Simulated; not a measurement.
# V2Cr2O8, r2SCAN: a self-consistent calculation at fixed positions

Program: an electronic-structure code (development build), plane waves with its own PAW datasets. The cell is a known structure type with other elements put in, at an estimated volume. It was generated, and needn't be a real material.

## Input

Lengths are in Å, energies in eV and positions fractional. Keys for the starting density, mixing and convergence are left out.

```yaml
crystal:
  lattice:
    - [2.84322981, 4.2761683, 0.0]
    - [2.84322981, -4.2761683, 0.0]
    - [0.0, 0.0, -6.41734089]
  atoms:
    - { symbol: V, position: [0.0, 0.0, 0.0] }
    - { symbol: V, position: [0.0, 0.0, 0.5] }
    - { symbol: Cr, position: [0.357, 0.643, 0.75] }
    - { symbol: Cr, position: [0.643, 0.357, 0.25] }
    - { symbol: O, position: [0.24, 0.76, 0.967] }
    - { symbol: O, position: [0.76, 0.24, 0.467] }
    - { symbol: O, position: [0.76, 0.24, 0.033] }
    - { symbol: O, position: [0.24, 0.76, 0.533] }
    - { symbol: O, position: [0.722, 0.778, 0.75] }
    - { symbol: O, position: [0.278, 0.222, 0.25] }
    - { symbol: O, position: [0.778, 0.722, 0.25] }
    - { symbol: O, position: [0.222, 0.278, 0.75] }
kpoints:
  mp_grid: { grid: [4, 4, 3], shift: [0.5, 0.5, 0.5] }
magnetization:
  spin_polarized: false
scf:
  occupations: { method: fermi_dirac }
  lower_state_search: "off"
hamiltonian:
  pseudopotentials: { kind: paw }
  xc: r2scan
basis:
  ecutwfc: 500
```

## Result

- Free energy: -17150.1823 eV per cell, -1429.1819 eV per atom (its zero depends on the PAW datasets)
- Energy extrapolated to zero smearing: -17149.9657 eV per cell
- Valence electrons: 102
- k-points at the start of the run: 12
- Spin: not polarised

Electrons near each atom are the smooth valence density's integral over a sphere (radii in Å: V 1.40, Cr 1.40, O 0.95). The spheres may overlap, only waves up to 11 Å⁻¹ are summed, and the values aren't ionic charges.

| Atom | Electrons |
|---|---|
| V 1 | 12.02 |
| V 2 | 12.02 |
| Cr 3 | 15.69 |
| Cr 4 | 15.69 |
| O 5 | 5.66 |
| O 6 | 5.66 |
| O 7 | 5.66 |
| O 8 | 5.66 |
| O 9 | 5.72 |
| O 10 | 5.72 |
| O 11 | 5.72 |
| O 12 | 5.72 |

Long-wave Fourier components of the smooth valence density, as its integral over the cell times exp(-iG·r), in electrons:

| h k l | d, Å | Re | Im |
|---|---|---|---|
| 0 1 0 | 4.735 | 7.86 | 0.00 |
| 1 0 0 | 4.735 | 7.86 | 0.00 |
| 1 -1 0 | 4.276 | 13.6 | 0.00 |
| 0 1 1 | 3.810 | -20.4 | 0.00 |
| 0 1 -1 | 3.810 | 20.4 | 0.00 |
| 1 0 1 | 3.810 | 20.4 | 0.00 |
| 1 0 -1 | 3.810 | -20.4 | 0.00 |
| 1 -1 1 | 3.558 | -25.8 | 0.00 |
| 1 -1 -1 | 3.558 | 25.8 | 0.00 |
| 0 0 2 | 3.209 | -3.73 | 0.00 |
| 1 1 0 | 2.843 | 33.2 | 0.00 |
| 0 1 2 | 2.656 | 26.5 | 0.00 |
| 0 1 -2 | 2.656 | 26.5 | 0.00 |
| 1 0 2 | 2.656 | 26.5 | 0.00 |

This state isn't known to be the ground state.
